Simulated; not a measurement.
# Ge3Ag3Ca3, a composed functional: a self-consistent calculation at fixed positions

Program: an electronic-structure code (development build), plane waves with its own PAW datasets. The cell is a known structure type with other elements put in, at an estimated volume. It was generated, and needn't be a real material.

## Input

Lengths are in Å, energies in eV and positions fractional. Keys for the starting density, mixing and convergence are left out.

```yaml
crystal:
  lattice:
    - [3.6032, 6.240926, 0.0]
    - [-3.6032, 6.240926, 0.0]
    - [0.0, 0.0, 4.255525]
  atoms:
    - { symbol: Ge, position: [0.0, 0.0, 0.0] }
    - { symbol: Ag, position: [0.24925, 0.75075, 0.5] }
    - { symbol: Ag, position: [0.75075, 0.0, 0.5] }
    - { symbol: Ag, position: [0.0, 0.24925, 0.5] }
    - { symbol: Ca, position: [0.58268, 0.41732, 0.0] }
    - { symbol: Ca, position: [0.41732, 0.0, 0.0] }
    - { symbol: Ca, position: [0.0, 0.58268, 0.0] }
    - { symbol: Ge, position: [0.3333, 0.3334, 0.5] }
    - { symbol: Ge, position: [0.6667, 0.6666, 0.5] }
kpoints:
  mp_grid: { grid: [2, 2, 3], shift: [0, 0, 0] }
magnetization:
  spin_polarized: false
scf:
  occupations: { method: fermi_dirac }
hamiltonian:
  pseudopotentials: { kind: paw }
  xc:
    exchange: pbe
    correlation: pbe
    exx: { coeff: 0.276, omega: 0.297 }
basis:
  ecutwfc: 420
```

## Result

The hybrid ran on the mesh above. Its free energy and density were then corrected to a 3×3×4 mesh, by adding the change that a PBE run showed between the two meshes.

- Free energy: -41126.8854 eV per cell, -4569.6539 eV per atom (its zero depends on the PAW datasets)
- Valence electrons: 129
- k-points at the start of the run: 6
- Spin: not polarised

Electrons near each atom are the smooth valence density's integral over a sphere (radii in Å: Ge 1.40, Ag 1.40, Ca 1.40). The spheres may overlap, only waves up to 11 Å⁻¹ are summed, and the values aren't ionic charges.

| Atom | Electrons |
|---|---|
| Ge 1 | 12.89 |
| Ag 2 | 18.08 |
| Ag 3 | 18.08 |
| Ag 4 | 18.08 |
| Ca 5 | 8.47 |
| Ca 6 | 8.47 |
| Ca 7 | 8.47 |
| Ge 8 | 12.97 |
| Ge 9 | 12.97 |

Long-wave Fourier components of the smooth valence density, as its integral over the cell times exp(-iG·r), in electrons:

| h k l | d, Å | Re | Im |
|---|---|---|---|
| 1 0 0 | 6.241 | 11.1 | 0.00 |
| 1 1 0 | 6.241 | 11.1 | 0.00 |
| 0 1 0 | 6.241 | 11.1 | 0.00 |
| 0 0 1 | 4.255 | -36.1 | 0.00 |
| 2 1 0 | 3.603 | 10.1 | -16.4 |
| 1 -1 0 | 3.603 | 10.1 | 16.4 |
| 1 2 0 | 3.603 | 10.1 | 16.4 |
| 1 0 1 | 3.516 | 2.30 | 0.00 |
| 1 0 -1 | 3.516 | 2.30 | 0.00 |
| 1 1 1 | 3.516 | 2.30 | 0.00 |
| 1 1 -1 | 3.516 | 2.30 | 0.00 |
| 0 1 1 | 3.516 | 2.31 | 0.00 |
| 0 1 -1 | 3.516 | 2.31 | 0.00 |
| 2 0 0 | 3.120 | -1.53 | 0.00 |

This state isn't known to be the ground state.
